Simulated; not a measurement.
# In4S4, PBE: a self-consistent calculation at fixed positions

Program: an electronic-structure code (development build), plane waves with its own PAW datasets. The cell is a known structure type with other elements put in, then strained and with its atoms displaced. It was generated, and needn't be a real material.

## Input

Lengths are in Å, energies in eV and positions fractional. Keys for the starting density, mixing and convergence are left out.

```yaml
crystal:
  lattice:
    - [1.958881, 3.438143, -0.02564]
    - [-1.961844, 3.439854, -0.020639]
    - [-0.020904, -0.111692, 16.63993]
  atoms:
    - { symbol: In, position: [0.29867, 0.345978, 0.159585] }
    - { symbol: In, position: [0.668462, 0.63275, 0.651719] }
    - { symbol: In, position: [0.355286, 0.317188, 0.342025] }
    - { symbol: In, position: [0.684718, 0.680036, 0.844288] }
    - { symbol: S, position: [0.363117, 0.314561, 0.600714] }
    - { symbol: S, position: [0.673158, 0.644351, 0.099203] }
    - { symbol: S, position: [0.34252, 0.30477, 0.89526] }
    - { symbol: S, position: [0.670992, 0.689094, 0.401332] }
kpoints:
  mp_grid: { grid: [5, 5, 1], shift: [0.0, 0.5, 0.5] }
magnetization:
  spin_polarized: false
scf:
  occupations: { method: fermi_dirac, width: 0.0171 }
  lower_state_search: "off"
hamiltonian:
  pseudopotentials: { kind: paw }
  xc: pbe
basis:
  ecutwfc: 420
```

## Result

- Free energy: -26002.3828 eV per cell, -3250.2978 eV per atom (its zero depends on the PAW datasets)
- Energy extrapolated to zero smearing: -26002.3828 eV per cell
- Valence electrons: 76
- k-points at the start of the run: 13
- Spin: not polarised

Electrons near each atom are the smooth valence density's integral over a sphere (radii in Å: In 1.40, S 1.32). The spheres may overlap, only waves up to 11 Å⁻¹ are summed, and the values aren't ionic charges.

| Atom | Electrons |
|---|---|
| In 1 | 11.52 |
| In 2 | 11.57 |
| In 3 | 11.52 |
| In 4 | 11.59 |
| S 5 | 5.46 |
| S 6 | 5.38 |
| S 7 | 5.47 |
| S 8 | 5.38 |

Long-wave Fourier components of the smooth valence density, as its integral over the cell times exp(-iG·r), in electrons:

| h k l | d, Å | Re | Im |
|---|---|---|---|
| 0 0 1 | 16.639 | -0.47 | -0.22 |
| 0 0 2 | 8.319 | -11.7 | -0.05 |
| 0 0 3 | 5.546 | -0.61 | 1.73 |
| 0 0 4 | 4.160 | -39.0 | -0.74 |
| 1 1 0 | 3.439 | -24.3 | -0.14 |
| 0 1 0 | 3.407 | -23.0 | -1.27 |
| 1 0 0 | 3.405 | -22.1 | 0.94 |
| 1 1 -1 | 3.377 | -18.8 | -0.91 |
| 1 1 1 | 3.359 | 14.9 | 0.70 |
| 1 0 -1 | 3.341 | 20.2 | -0.51 |
| 0 1 -1 | 3.341 | 16.6 | 0.89 |
| 0 1 1 | 3.335 | -16.3 | 0.42 |
| 1 0 1 | 3.330 | -15.6 | -0.99 |
| 0 0 5 | 3.328 | 1.44 | -1.16 |

This state isn't known to be the ground state.
